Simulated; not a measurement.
# Cd4C4O12, PBE: a self-consistent calculation at fixed positions

Program: an electronic-structure code (development build), plane waves with its own PAW datasets. The cell is a slab in vacuum. It was generated, and needn't be a real material.

## Input

Lengths are in Å, energies in eV and positions fractional. Keys for the starting density, mixing and convergence are left out.

```yaml
crystal:
  lattice:
    - [6.182132, 0.0, 0.0]
    - [-1.996731, -4.572313, 0.0]
    - [0.0, 0.0, 22.86495496]
  atoms:
    - { symbol: Cd, position: [0.121261, 0.739322, 0.42818557] }
    - { symbol: Cd, position: [0.281145, 0.326736, 0.61242389] }
    - { symbol: Cd, position: [0.512263, 0.436681, 0.34021194] }
    - { symbol: Cd, position: [0.714617, 0.03838, 0.51832361] }
    - { symbol: C, position: [0.842745, 0.115923, 0.38526594] }
    - { symbol: C, position: [0.999279, 0.694398, 0.57002565] }
    - { symbol: C, position: [0.414741, 0.391605, 0.47769914] }
    - { symbol: C, position: [0.606473, 0.984263, 0.6549829] }
    - { symbol: O, position: [0.93051, 0.388767, 0.47563538] }
    - { symbol: O, position: [0.076281, 0.940956, 0.65978806] }
    - { symbol: O, position: [0.903475, 0.884913, 0.47843614] }
    - { symbol: O, position: [0.081554, 0.481944, 0.65705717] }
    - { symbol: O, position: [0.826489, 0.589834, 0.38759189] }
    - { symbol: O, position: [0.001567, 0.182424, 0.57132385] }
    - { symbol: O, position: [0.325355, 0.095367, 0.38189346] }
    - { symbol: O, position: [0.493891, 0.678796, 0.56845924] }
    - { symbol: O, position: [0.311617, 0.607654, 0.38784958] }
    - { symbol: O, position: [0.516333, 0.186955, 0.56811966] }
    - { symbol: O, position: [0.395067, 0.873981, 0.47823254] }
    - { symbol: O, position: [0.600033, 0.476805, 0.6536599] }
kpoints:
  mp_grid: { grid: [3, 4, 1], shift: [0.0, 0.0, 0.0] }
magnetization:
  spin_polarized: false
scf:
  occupations: { method: fermi_dirac }
hamiltonian:
  pseudopotentials: { kind: paw }
  xc: pbe
basis:
  ecutwfc: 420
```

## Result

- Free energy: -40760.6114 eV per cell, -2038.0306 eV per atom (its zero depends on the PAW datasets)
- Energy extrapolated to zero smearing: -40760.3347 eV per cell
- Valence electrons: 168
- k-points at the start of the run: 7
- Spin: not polarised

Electrons near each atom are the smooth valence density's integral over a sphere (radii in Å: Cd 1.40, C 1.06, O 0.95). The spheres may overlap, only waves up to 11 Å⁻¹ are summed, and the values aren't ionic charges.

| Atom | Electrons |
|---|---|
| Cd 1 | 20.02 |
| Cd 2 | 19.68 |
| Cd 3 | 19.04 |
| Cd 4 | 19.68 |
| C 5 | 2.77 |
| C 6 | 2.71 |
| C 7 | 2.72 |
| C 8 | 2.68 |
| O 9 | 5.50 |
| O 10 | 5.23 |
| O 11 | 5.53 |
| O 12 | 5.29 |
| O 13 | 5.53 |
| O 14 | 5.57 |
| O 15 | 5.56 |
| O 16 | 5.45 |
| O 17 | 5.59 |
| O 18 | 5.44 |
| O 19 | 5.52 |
| O 20 | 5.28 |

Long-wave Fourier components of the smooth valence density, as the integral over the cell of the density times exp(-iG·r), in electrons:

| h k l | d, Å | Re | Im |
|---|---|---|---|
| 0 0 1 | 22.865 | -133 | -0.14 |
| 0 0 2 | 11.432 | 54.6 | 0.36 |
| 0 0 3 | 7.622 | 14.1 | -0.66 |
| 0 0 4 | 5.716 | -36.1 | 0.87 |
| 1 0 0 | 5.665 | -9.27 | -12.5 |
| 1 0 1 | 5.499 | 6.21 | 15.0 |
| 1 0 -1 | 5.499 | -0.35 | -0.78 |
| 1 0 2 | 5.076 | 7.67 | 4.58 |
| 1 0 -2 | 5.076 | 11.7 | 8.50 |
| 0 0 5 | 4.573 | 16.4 | -0.91 |
| 0 1 0 | 4.572 | -10.4 | -6.51 |
| 1 -1 0 | 4.560 | 9.55 | -1.20 |
| 1 0 3 | 4.547 | -20.4 | -38.5 |
| 1 0 -3 | 4.547 | -10.8 | -5.56 |

This state isn't known to be the ground state.
